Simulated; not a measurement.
# Ni2Cr4Ba2, a composed functional: a self-consistent calculation at fixed positions

Program: an electronic-structure code (development build), plane waves with its own PAW datasets. The cell is a known structure type with other elements put in, at an estimated volume. It was generated, and needn't be a real material.

## Input

Lengths are in Å, energies in eV and positions fractional. Keys for the starting density, mixing and convergence are left out.

```yaml
crystal:
  lattice:
    - [3.0389716, 4.87932554, 0.0]
    - [3.0389716, -4.87932554, 0.0]
    - [0.0, 0.0, -5.01721911]
  atoms:
    - { symbol: Ni, position: [0.0, 0.0, 0.0] }
    - { symbol: Ni, position: [0.0, 0.0, 0.5] }
    - { symbol: Cr, position: [0.333, 0.167, 0.75] }
    - { symbol: Cr, position: [0.667, 0.833, 0.25] }
    - { symbol: Cr, position: [0.167, 0.333, 0.25] }
    - { symbol: Cr, position: [0.833, 0.667, 0.75] }
    - { symbol: Ba, position: [0.344, 0.656, 0.75] }
    - { symbol: Ba, position: [0.656, 0.344, 0.25] }
kpoints:
  mp_grid: { grid: [4, 4, 4], shift: [0.5, 0.5, 0.0] }
magnetization:
  spin_polarized: false
scf:
  occupations: { method: fermi_dirac }
  lower_state_search: "off"
hamiltonian:
  pseudopotentials: { kind: paw }
  xc: { exchange: r2scan, correlation: pbesol }
basis:
  ecutwfc: 500
```

## Result

- Free energy: -37178.2532 eV per cell, -4647.2816 eV per atom (its zero depends on the PAW datasets)
- Energy extrapolated to zero smearing: -37177.9800 eV per cell
- Valence electrons: 112
- k-points at the start of the run: 18
- Spin: not polarised

Electrons near each atom are the smooth valence density's integral over a sphere (radii in Å: Ni 1.38, Cr 1.40, Ba 1.40). The spheres may overlap, only waves up to 11 Å⁻¹ are summed, and the values aren't ionic charges.

| Atom | Electrons |
|---|---|
| Ni 1 | 18.63 |
| Ni 2 | 18.63 |
| Cr 3 | 13.73 |
| Cr 4 | 13.73 |
| Cr 5 | 13.73 |
| Cr 6 | 13.73 |
| Ba 7 | 7.69 |
| Ba 8 | 7.69 |

Long-wave Fourier components of the smooth valence density, as its integral over the cell times exp(-iG·r), in electrons:

| h k l | d, Å | Re | Im |
|---|---|---|---|
| 0 1 0 | 5.159 | 25.0 | 0.00 |
| 1 0 0 | 5.159 | 25.0 | 0.00 |
| 1 -1 0 | 4.879 | 51.3 | 0.00 |
| 0 1 1 | 3.597 | -7.58 | 0.00 |
| 0 1 -1 | 3.597 | 7.58 | 0.00 |
| 1 0 1 | 3.597 | 7.58 | 0.00 |
| 1 0 -1 | 3.597 | -7.58 | 0.00 |
| 1 -1 1 | 3.498 | 27.4 | 0.00 |
| 1 -1 -1 | 3.498 | -27.4 | 0.00 |
| 1 1 0 | 3.039 | -3.19 | 0.00 |
| 1 -2 0 | 2.868 | 32.5 | 0.00 |
| 2 -1 0 | 2.868 | 32.5 | 0.00 |
| 0 2 0 | 2.580 | 5.99 | 0.00 |
| 2 0 0 | 2.580 | 5.99 | 0.00 |

This state isn't known to be the ground state.
